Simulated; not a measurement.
# ZnS, a composed functional: a self-consistent calculation at fixed positions

Program: an electronic-structure code (development build), plane waves with its own PAW datasets. The cell is a known structure type with other elements put in, at an estimated volume. It was generated, and needn't be a real material.

## Input

Lengths are in Å, energies in eV and positions fractional. Keys for the starting density, mixing and convergence are left out.

```yaml
crystal:
  lattice:
    - [0.0, 2.721564, 2.721564]
    - [2.721564, 0.0, 2.721564]
    - [2.721564, 2.721564, 0.0]
  atoms:
    - { symbol: Zn, position: [0.0, 0.0, 0.0] }
    - { symbol: S, position: [0.25, 0.25, 0.25] }
kpoints:
  mp_grid: { grid: [6, 6, 6], shift: [0.0, 0.0, 0.0] }
magnetization:
  spin_polarized: false
scf:
  occupations: { method: methfessel_paxton, width: 0.2042 }
  lower_state_search: "off"
hamiltonian:
  pseudopotentials: { kind: paw }
  xc: { exchange: r2scan, correlation: pbe }
basis:
  ecutwfc: 500
```

## Result

- Free energy: -4233.0151 eV per cell, -2116.5075 eV per atom (its zero depends on the PAW datasets)
- Energy extrapolated to zero smearing: -4233.0151 eV per cell
- Valence electrons: 18
- k-points at the start of the run: 16
- Spin: not polarised

Electrons near each atom are the smooth valence density's integral over a sphere (radii in Å: Zn 1.40, S 1.32). The spheres may overlap, only waves up to 11 Å⁻¹ are summed, and the values aren't ionic charges.

| Atom | Electrons |
|---|---|
| Zn 1 | 11.34 |
| S 2 | 5.48 |

Long-wave Fourier components of the smooth valence density, as its integral over the cell times exp(-iG·r), in electrons:

| h k l | d, Å | Re | Im |
|---|---|---|---|
| 0 0 1 | 3.143 | 8.61 | -2.88 |
| 0 1 0 | 3.143 | 8.61 | -2.88 |
| 1 0 0 | 3.143 | 8.61 | -2.88 |
| 1 1 1 | 3.143 | 8.61 | 2.88 |
| 0 1 1 | 2.722 | 5.79 | 0.00 |
| 1 0 1 | 2.722 | 5.79 | 0.00 |
| 1 1 0 | 2.722 | 5.79 | 0.00 |
| 0 1 -1 | 1.924 | 6.86 | 0.00 |
| 1 0 -1 | 1.924 | 6.86 | 0.00 |
| 1 1 2 | 1.924 | 6.86 | 0.00 |
| 1 2 1 | 1.924 | 6.86 | 0.00 |
| 1 -1 0 | 1.924 | 6.86 | 0.00 |
| 2 1 1 | 1.924 | 6.86 | 0.00 |
| 0 1 2 | 1.641 | 5.36 | 0.10 |

This state isn't known to be the ground state.
